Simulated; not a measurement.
# SnTe, PBE0 with spin-orbit coupling: a self-consistent calculation at fixed positions

Program: an electronic-structure code (development build), plane waves with its own PAW datasets. The cell is a known structure type with other elements put in, at an estimated volume. It was generated, and needn't be a real material.

## Input

Lengths are in Å, energies in eV and positions fractional. Keys for the starting density, mixing and convergence are left out.

```yaml
crystal:
  lattice:
    - [0.0, 3.097525, 3.097525]
    - [3.097525, 0.0, 3.097525]
    - [3.097525, 3.097525, 0.0]
  atoms:
    - { symbol: Sn, position: [0.0, 0.0, 0.0] }
    - { symbol: Te, position: [0.5, 0.5, 0.5] }
kpoints:
  mp_grid: { grid: [3, 3, 3], shift: [0, 0, 0] }
magnetization:
  noncollinear: true
  spin_orbit: true
scf:
  occupations: { method: fermi_dirac, width: 0.0141 }
hamiltonian:
  pseudopotentials: { kind: paw_fr }
  xc: pbe0
basis:
  ecutwfc: 420
```

## Result

The hybrid ran on the mesh above. Its free energy and density were then corrected to a 5×5×5 mesh, by adding the change that a PBE run showed between the two meshes.

- Free energy: -13007.4188 eV per cell, -6503.7094 eV per atom (its zero depends on the PAW datasets)
- Valence electrons: 30
- k-points at the start of the run: 4
- Spin: spinor wavefunctions, with every site's spin moment under 0.01 μB

Electrons near each atom are the smooth valence density's integral over a sphere (radii in Å: Sn 1.40, Te 1.40). The spheres may overlap, only waves up to 11 Å⁻¹ are summed, and the values aren't ionic charges.

| Atom | Electrons |
|---|---|
| Sn 1 | 12.07 |
| Te 2 | 14.14 |

Long-wave Fourier components of the smooth valence density, as its integral over the cell times exp(-iG·r), in electrons:

| h k l | d, Å | Re | Im |
|---|---|---|---|
| 0 1 0 | 3.577 | -1.52 | 0.00 |
| 1 0 0 | 3.577 | -1.52 | 0.00 |
| 0 0 1 | 3.577 | -1.52 | 0.00 |
| 1 1 1 | 3.577 | -1.52 | 0.00 |
| 0 1 1 | 3.098 | 18.0 | 0.00 |
| 1 0 1 | 3.098 | 18.0 | 0.00 |
| 1 1 0 | 3.098 | 18.0 | 0.00 |
| 0 1 -1 | 2.190 | 12.6 | 0.00 |
| 1 0 -1 | 2.190 | 12.6 | 0.00 |
| 1 1 2 | 2.190 | 12.6 | 0.00 |
| 1 2 1 | 2.190 | 12.6 | 0.00 |
| 1 -1 0 | 2.190 | 12.6 | 0.00 |
| 2 1 1 | 2.190 | 12.6 | 0.00 |
| 0 2 1 | 1.868 | -0.64 | 0.00 |

This state isn't known to be the ground state.
